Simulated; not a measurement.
# Al4Li4O8, PBE: a self-consistent calculation at fixed positions

Program: an electronic-structure code (development build), plane waves with its own PAW datasets. The cell matches entry 1008166 of the Crystallography Open Database, at 1.026 times its volume per atom.

## Input

Lengths are in Å, energies in eV and positions fractional. Keys for the starting density, mixing and convergence are left out.

```yaml
crystal:
  lattice:
    - [5.214023, 0.0, 0.0]
    - [0.0, 5.214023, 0.0]
    - [0.0, 0.0, 6.348602]
  atoms:
    - { symbol: Al, position: [0.176, 0.176, 0.0] }
    - { symbol: Al, position: [0.324, 0.676, 0.25] }
    - { symbol: Al, position: [0.824, 0.824, 0.5] }
    - { symbol: Al, position: [0.676, 0.324, 0.75] }
    - { symbol: Li, position: [0.811, 0.811, 0.0] }
    - { symbol: Li, position: [0.689, 0.311, 0.25] }
    - { symbol: Li, position: [0.189, 0.189, 0.5] }
    - { symbol: Li, position: [0.311, 0.689, 0.75] }
    - { symbol: O, position: [0.211, 0.835, 0.022] }
    - { symbol: O, position: [0.665, 0.711, 0.272] }
    - { symbol: O, position: [0.789, 0.165, 0.522] }
    - { symbol: O, position: [0.335, 0.289, 0.772] }
    - { symbol: O, position: [0.711, 0.665, 0.728] }
    - { symbol: O, position: [0.165, 0.789, 0.478] }
    - { symbol: O, position: [0.289, 0.335, 0.228] }
    - { symbol: O, position: [0.835, 0.211, 0.978] }
kpoints:
  mp_grid: { grid: [4, 4, 3], shift: [0.5, 0.5, 0.5] }
magnetization:
  spin_polarized: false
scf:
  occupations: { method: cold, width: 0.0186 }
  lower_state_search: "off"
hamiltonian:
  pseudopotentials: { kind: paw }
  xc: pbe
basis:
  ecutwfc: 420
```

## Result

- Free energy: -7532.0062 eV per cell, -470.7504 eV per atom (its zero depends on the PAW datasets)
- Energy extrapolated to zero smearing: -7532.0062 eV per cell
- Valence electrons: 72
- k-points at the start of the run: 6
- Spin: not polarised

Electrons near each atom are the smooth valence density's integral over a sphere (radii in Å: Al 1.40, Li 1.40, O 0.95). The spheres may overlap, only waves up to 11 Å⁻¹ are summed, and the values aren't ionic charges.

| Atom | Electrons |
|---|---|
| Al 1 | 4.23 |
| Al 2 | 4.23 |
| Al 3 | 4.23 |
| Al 4 | 4.23 |
| Li 5 | 3.42 |
| Li 6 | 3.42 |
| Li 7 | 3.42 |
| Li 8 | 3.42 |
| O 9 | 5.84 |
| O 10 | 5.84 |
| O 11 | 5.84 |
| O 12 | 5.84 |
| O 13 | 5.84 |
| O 14 | 5.84 |
| O 15 | 5.84 |
| O 16 | 5.84 |

Long-wave Fourier components of the smooth valence density, as its integral over the cell times exp(-iG·r), in electrons:

| h k l | d, Å | Re | Im |
|---|---|---|---|
| 0 1 1 | 4.029 | 1.66 | -1.66 |
| 0 1 -1 | 4.029 | -1.66 | -1.66 |
| 1 0 1 | 4.029 | -1.66 | -1.66 |
| 1 0 -1 | 4.029 | 1.66 | -1.66 |
| 1 1 0 | 3.687 | 6.90 | 0.00 |
| 1 -1 0 | 3.687 | 6.90 | 0.00 |
| 1 1 1 | 3.188 | 0.00 | -1.73 |
| 1 1 -1 | 3.188 | 0.00 | -1.73 |
| 1 -1 1 | 3.188 | 1.73 | 0.00 |
| 1 -1 -1 | 3.188 | -1.73 | 0.00 |
| 0 1 2 | 2.711 | 15.6 | 0.00 |
| 0 1 -2 | 2.711 | 15.6 | 0.00 |
| 1 0 2 | 2.711 | 15.6 | 0.00 |
| 1 0 -2 | 2.711 | 15.6 | 0.00 |

This state isn't known to be the ground state.
